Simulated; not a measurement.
# S2Au3Cs, PBE: a self-consistent calculation at fixed positions

Program: an electronic-structure code (development build), plane waves with its own PAW datasets. The cell is disordered. It was generated, and needn't be a real material.

## Input

Lengths are in Å, energies in eV and positions fractional. Keys for the starting density, mixing and convergence are left out.

```yaml
crystal:
  lattice:
    - [5.98155, -0.045893, 1.649493]
    - [-0.507451, 5.109314, -0.269724]
    - [0.073219, -0.921351, 5.772767]
  atoms:
    - { symbol: S, position: [0.551252, 0.839345, 0.061903] }
    - { symbol: S, position: [0.534303, 0.114604, 0.74931] }
    - { symbol: Au, position: [0.158705, 0.812835, 0.915442] }
    - { symbol: Au, position: [0.155818, 0.25661, 0.68912] }
    - { symbol: Au, position: [0.362624, 0.343655, 0.201876] }
    - { symbol: Cs, position: [0.823379, 0.590697, 0.44881] }
kpoints:
  mp_grid: { grid: [3, 4, 3], shift: [0.0, 0.0, 0.5] }
magnetization:
  spin_polarized: false
scf:
  occupations: { method: fermi_dirac, width: 0.073 }
  lower_state_search: "off"
hamiltonian:
  pseudopotentials: { kind: paw }
  xc: pbe
basis:
  ecutwfc: 420
```

## Result

- Free energy: -46921.0515 eV per cell, -7820.1753 eV per atom (its zero depends on the PAW datasets)
- Energy extrapolated to zero smearing: -46921.0193 eV per cell
- Valence electrons: 78
- k-points at the start of the run: 19
- Spin: not polarised

Electrons near each atom are the smooth valence density's integral over a sphere (radii in Å: S 1.32, Au 1.40, Cs 1.40). The spheres may overlap, only waves up to 11 Å⁻¹ are summed, and the values aren't ionic charges.

| Atom | Electrons |
|---|---|
| S 1 | 5.00 |
| S 2 | 5.09 |
| Au 3 | 17.65 |
| Au 4 | 17.67 |
| Au 5 | 17.63 |
| Cs 6 | 6.70 |

Long-wave Fourier components of the smooth valence density, as the integral over the cell of the density times exp(-iG·r), in electrons:

| h k l | d, Å | Re | Im |
|---|---|---|---|
| 1 0 0 | 5.953 | 1.06 | -32.0 |
| 0 0 1 | 5.522 | 11.2 | 8.78 |
| 0 1 0 | 5.018 | -2.59 | -10.3 |
| 1 0 1 | 4.700 | 3.38 | 5.18 |
| 0 1 -1 | 4.114 | 8.64 | 0.68 |
| 1 -1 0 | 3.960 | 13.9 | -7.70 |
| 1 -1 1 | 3.852 | -9.86 | -15.9 |
| 1 1 0 | 3.724 | -10.3 | 6.90 |
| 1 0 -1 | 3.609 | -10.8 | -27.4 |
| 0 1 1 | 3.411 | 6.13 | 24.0 |
| 1 1 1 | 3.122 | 26.5 | 7.39 |
| 1 1 -1 | 3.054 | 1.25 | 7.83 |
| 2 0 0 | 2.976 | -8.55 | -10.1 |
| 2 0 1 | 2.959 | 27.9 | -7.97 |

This state isn't known to be the ground state.
